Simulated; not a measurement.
# Li4Pb2Si2S8, r2SCAN: a self-consistent calculation at fixed positions

Program: an electronic-structure code (development build), plane waves with its own PAW datasets. The cell is a slab in vacuum. It was generated, and needn't be a real material.

## Input

Lengths are in Å, energies in eV and positions fractional. Keys for the starting density, mixing and convergence are left out.

```yaml
crystal:
  lattice:
    - [6.104294, 0.0, 0.0]
    - [-0.975729, -6.015676, 0.0]
    - [0.0, 0.0, 24.57563051]
  atoms:
    - { symbol: Li, position: [0.141503, 0.629802, 0.36800113] }
    - { symbol: Li, position: [0.609937, 0.119961, 0.55058532] }
    - { symbol: Li, position: [0.599097, 0.042713, 0.36435282] }
    - { symbol: Li, position: [0.11589, 0.571685, 0.54563798] }
    - { symbol: Pb, position: [0.077414, 0.054225, 0.45765116] }
    - { symbol: Pb, position: [0.562881, 0.5773, 0.63722006] }
    - { symbol: Si, position: [0.605728, 0.632643, 0.46309389] }
    - { symbol: Si, position: [0.052797, 0.114037, 0.65412892] }
    - { symbol: S, position: [0.268253, 0.266687, 0.34587109] }
    - { symbol: S, position: [0.740362, 0.76432, 0.52364056] }
    - { symbol: S, position: [0.633043, 0.246548, 0.44970574] }
    - { symbol: S, position: [0.101973, 0.704778, 0.64862598] }
    - { symbol: S, position: [0.756942, 0.739524, 0.3726653] }
    - { symbol: S, position: [0.229616, 0.219041, 0.57072955] }
    - { symbol: S, position: [0.22153, 0.644737, 0.45769776] }
    - { symbol: S, position: [0.710388, 0.105316, 0.65090572] }
kpoints:
  mp_grid: { grid: [3, 3, 1], shift: [0.5, 0.5, 0.0] }
magnetization:
  spin_polarized: false
scf:
  occupations: { method: cold, width: 0.041 }
  lower_state_search: "off"
hamiltonian:
  pseudopotentials: { kind: paw }
  xc: r2scan
efield:
  axis: 3
  dipole_correction: true
basis:
  ecutwfc: 500
```

## Result

- Free energy: -33195.3241 eV per cell, -2074.7078 eV per atom (its zero depends on the PAW datasets)
- Energy extrapolated to zero smearing: -33195.3230 eV per cell
- Valence electrons: 96
- k-points at the start of the run: 5
- Spin: not polarised

Electrons near each atom are the smooth valence density's integral over a sphere (radii in Å: Li 1.40, Pb 1.40, Si 1.40, S 1.32). The spheres may overlap, only waves up to 11 Å⁻¹ are summed, and the values aren't ionic charges.

| Atom | Electrons |
|---|---|
| Li 1 | 2.71 |
| Li 2 | 2.64 |
| Li 3 | 2.77 |
| Li 4 | 2.78 |
| Pb 5 | 11.79 |
| Pb 6 | 11.71 |
| Si 7 | 3.87 |
| Si 8 | 3.20 |
| S 9 | 5.02 |
| S 10 | 5.71 |
| S 11 | 5.25 |
| S 12 | 5.14 |
| S 13 | 5.23 |
| S 14 | 5.28 |
| S 15 | 5.38 |
| S 16 | 5.39 |

Long-wave Fourier components of the smooth valence density, as its integral over the cell times exp(-iG·r), in electrons:

| h k l | d, Å | Re | Im |
|---|---|---|---|
| 0 0 1 | 24.576 | -75.0 | 6.97 |
| 0 0 2 | 12.288 | 28.3 | -5.35 |
| 0 0 3 | 8.192 | 10.1 | -4.94 |
| 0 0 4 | 6.144 | -18.8 | 15.8 |
| 1 0 0 | 6.026 | -0.06 | -0.19 |
| 0 1 0 | 6.016 | 1.33 | 2.86 |
| 1 0 1 | 5.852 | -6.13 | -3.31 |
| 1 0 -1 | 5.852 | 3.17 | 4.86 |
| 0 1 1 | 5.843 | -5.80 | -6.99 |
| 0 1 -1 | 5.843 | 0.57 | 2.86 |
| 1 0 2 | 5.410 | 10.2 | 4.57 |
| 1 0 -2 | 5.410 | 0.09 | -9.11 |
| 0 1 2 | 5.403 | 8.74 | 7.70 |
| 0 1 -2 | 5.403 | 2.54 | -7.87 |

This state isn't known to be the ground state.
